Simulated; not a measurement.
# SnMn3N, a composed functional: a self-consistent calculation at fixed positions

Program: an electronic-structure code (development build), plane waves with its own PAW datasets. The cell is strained, with displaced atoms. It was generated, and needn't be a real material.

## Input

Lengths are in Å, energies in eV and positions fractional. Keys for the starting density, mixing and convergence are left out.

```yaml
crystal:
  lattice:
    - [4.047052, 0.015173, -0.032632]
    - [0.015173, 4.093237, 0.012957]
    - [-0.032632, 0.012957, 3.994692]
  atoms:
    - { symbol: Sn, position: [0.048599, 0.023056, 0.006543], spin: 0.0 }
    - { symbol: Mn, position: [0.978397, 0.528894, 0.583755], spin: 4.5 }
    - { symbol: Mn, position: [0.519191, 0.005597, 0.462933], spin: -4.5 }
    - { symbol: Mn, position: [0.480634, 0.454631, 0.011956], spin: 4.5 }
    - { symbol: "N", position: [0.443299, 0.533782, 0.557062], spin: 0.0 }
kpoints:
  mp_grid: { grid: [3, 3, 3], shift: [0, 0, 0] }
magnetization:
  spin_polarized: true
scf:
  occupations: { method: fermi_dirac, width: 0.0963 }
hamiltonian:
  pseudopotentials: { kind: paw }
  xc: { preset: r2scan0, exx: 0.229 }
basis:
  ecutwfc: 500
```

## Result

The hybrid ran on the mesh above. Its free energy and density were then corrected to a 5×5×5 mesh, by adding the change that an r2SCAN run showed between the two meshes.

- Free energy: -18131.0242 eV per cell, -3626.2048 eV per atom (its zero depends on the PAW datasets)
- Valence electrons: 64
- k-points at the start of the run: 14
- Spin: collinear
- Total spin moment of the cell: about 3.9 μB

Electrons near each atom are the smooth valence density's integral over a sphere (radii in Å: Sn 1.40, Mn 1.40, N 1.02). The spheres may overlap, only waves up to 11 Å⁻¹ are summed, and the values aren't ionic charges. The spin moments are the program's own, from other spheres that don't overlap.

| Atom | Electrons | Spin moment, μB |
|---|---|---|
| Sn 1 | 12.71 | -0.06 |
| Mn 2 | 14.74 | 3.41 |
| Mn 3 | 14.60 | -3.59 |
| Mn 4 | 14.87 | 3.36 |
| N 5 | 5.17 | -0.07 |

Long-wave Fourier components of the smooth valence density, as its integral over the cell times exp(-iG·r), in electrons:

| h k l | d, Å | Re | Im |
|---|---|---|---|
| 0 1 0 | 4.093 | -5.15 | -2.28 |
| 1 0 0 | 4.047 | -6.08 | -2.89 |
| 0 0 1 | 3.994 | -3.73 | 3.36 |
| 1 1 0 | 2.889 | -0.41 | 3.13 |
| 0 1 1 | 2.868 | -1.59 | -14.0 |
| 1 -1 0 | 2.867 | 0.89 | -3.36 |
| 1 0 -1 | 2.866 | 1.72 | -11.6 |
| 0 1 -1 | 2.849 | 1.45 | 2.23 |
| 1 0 1 | 2.820 | 1.27 | 1.85 |
| 1 1 -1 | 2.349 | 26.9 | 0.91 |
| 1 -1 -1 | 2.347 | 27.5 | 0.02 |
| 1 1 1 | 2.333 | 27.0 | -3.57 |
| 1 -1 1 | 2.312 | 28.8 | -4.38 |
| 0 2 0 | 2.046 | 28.5 | -1.58 |

This state isn't known to be the ground state.
